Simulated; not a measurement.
# Tl4F2Hf2Se8, PBE: a self-consistent calculation at fixed positions

Program: an electronic-structure code (development build), plane waves with its own PAW datasets. The cell is a known structure type with other elements put in, then strained and with its atoms displaced. It was generated, and needn't be a real material.

## Input

Lengths are in Å, energies in eV and positions fractional. Keys for the starting density, mixing and convergence are left out.

```yaml
crystal:
  lattice:
    - [0.006837, 8.218042, 0.083756]
    - [7.80825, -4.102592, 0.088132]
    - [2.129523, -0.062661, -6.229529]
  atoms:
    - { symbol: Tl, position: [0.62614, 0.489382, 0.757992] }
    - { symbol: Tl, position: [0.119476, 0.481927, 0.758633] }
    - { symbol: Tl, position: [0.412758, 0.553594, 0.204512] }
    - { symbol: Tl, position: [0.851488, 0.475554, 0.275972] }
    - { symbol: F, position: [0.624113, 0.005565, 0.770046] }
    - { symbol: F, position: [0.365209, 0.014453, 0.239261] }
    - { symbol: Hf, position: [0.131607, 0.973947, 0.744298] }
    - { symbol: Hf, position: [0.866727, 0.016724, 0.215081] }
    - { symbol: Se, position: [0.185942, 0.174779, 0.982688] }
    - { symbol: Se, position: [0.028786, 0.815974, 0.491829] }
    - { symbol: Se, position: [0.806167, 0.8167, 0.01194] }
    - { symbol: Se, position: [0.981784, 0.179426, 0.515745] }
    - { symbol: Se, position: [0.472745, 0.249903, 0.529962] }
    - { symbol: Se, position: [0.231726, 0.787939, 0.966965] }
    - { symbol: Se, position: [0.522771, 0.773191, 0.467006] }
    - { symbol: Se, position: [0.772514, 0.20752, 0.033821] }
kpoints:
  mp_grid: { grid: [3, 3, 3], shift: [0.0, 0.5, 0.0] }
magnetization:
  spin_polarized: false
scf:
  occupations: { method: fermi_dirac }
  lower_state_search: "off"
hamiltonian:
  pseudopotentials: { kind: paw }
  xc: pbe
basis:
  ecutwfc: 420
```

## Result

- Free energy: -122589.5140 eV per cell, -7661.8446 eV per atom (its zero depends on the PAW datasets)
- Energy extrapolated to zero smearing: -122589.2785 eV per cell
- Valence electrons: 246
- k-points at the start of the run: 14
- Spin: not polarised

Electrons near each atom are the smooth valence density's integral over a sphere (radii in Å: Tl 1.40, F 0.96, Hf 1.40, Se 1.40). The spheres may overlap, only waves up to 11 Å⁻¹ are summed, and the values aren't ionic charges.

| Atom | Electrons |
|---|---|
| Tl 1 | 11.17 |
| Tl 2 | 11.18 |
| Tl 3 | 11.18 |
| Tl 4 | 11.16 |
| F 5 | 6.52 |
| F 6 | 6.52 |
| Hf 7 | 24.28 |
| Hf 8 | 24.39 |
| Se 9 | 15.03 |
| Se 10 | 15.06 |
| Se 11 | 15.14 |
| Se 12 | 14.91 |
| Se 13 | 14.84 |
| Se 14 | 15.04 |
| Se 15 | 14.80 |
| Se 16 | 15.21 |

Long-wave Fourier components of the smooth valence density, as its integral over the cell times exp(-iG·r), in electrons:

| h k l | d, Å | Re | Im |
|---|---|---|---|
| 0 1 0 | 7.434 | 51.1 | 1.01 |
| 1 0 0 | 7.216 | 34.8 | 2.23 |
| 1 -1 0 | 7.167 | 29.8 | -0.13 |
| 0 0 1 | 6.263 | 7.83 | 1.89 |
| 0 1 1 | 5.738 | 9.80 | 0.12 |
| 1 -1 -1 | 5.160 | -35.6 | 8.38 |
| 1 0 1 | 5.071 | 45.5 | 7.03 |
| 1 0 -1 | 4.449 | -21.2 | -0.61 |
| 1 -1 1 | 4.370 | 27.5 | 9.09 |
| 1 1 0 | 4.259 | 43.5 | -6.17 |
| 1 -2 0 | 4.229 | 17.7 | -0.18 |
| 0 1 -1 | 4.196 | 7.00 | 1.36 |
| 2 -1 0 | 4.108 | -16.5 | -0.01 |
| 1 -2 -1 | 4.056 | -24.9 | 4.41 |

This state isn't known to be the ground state.
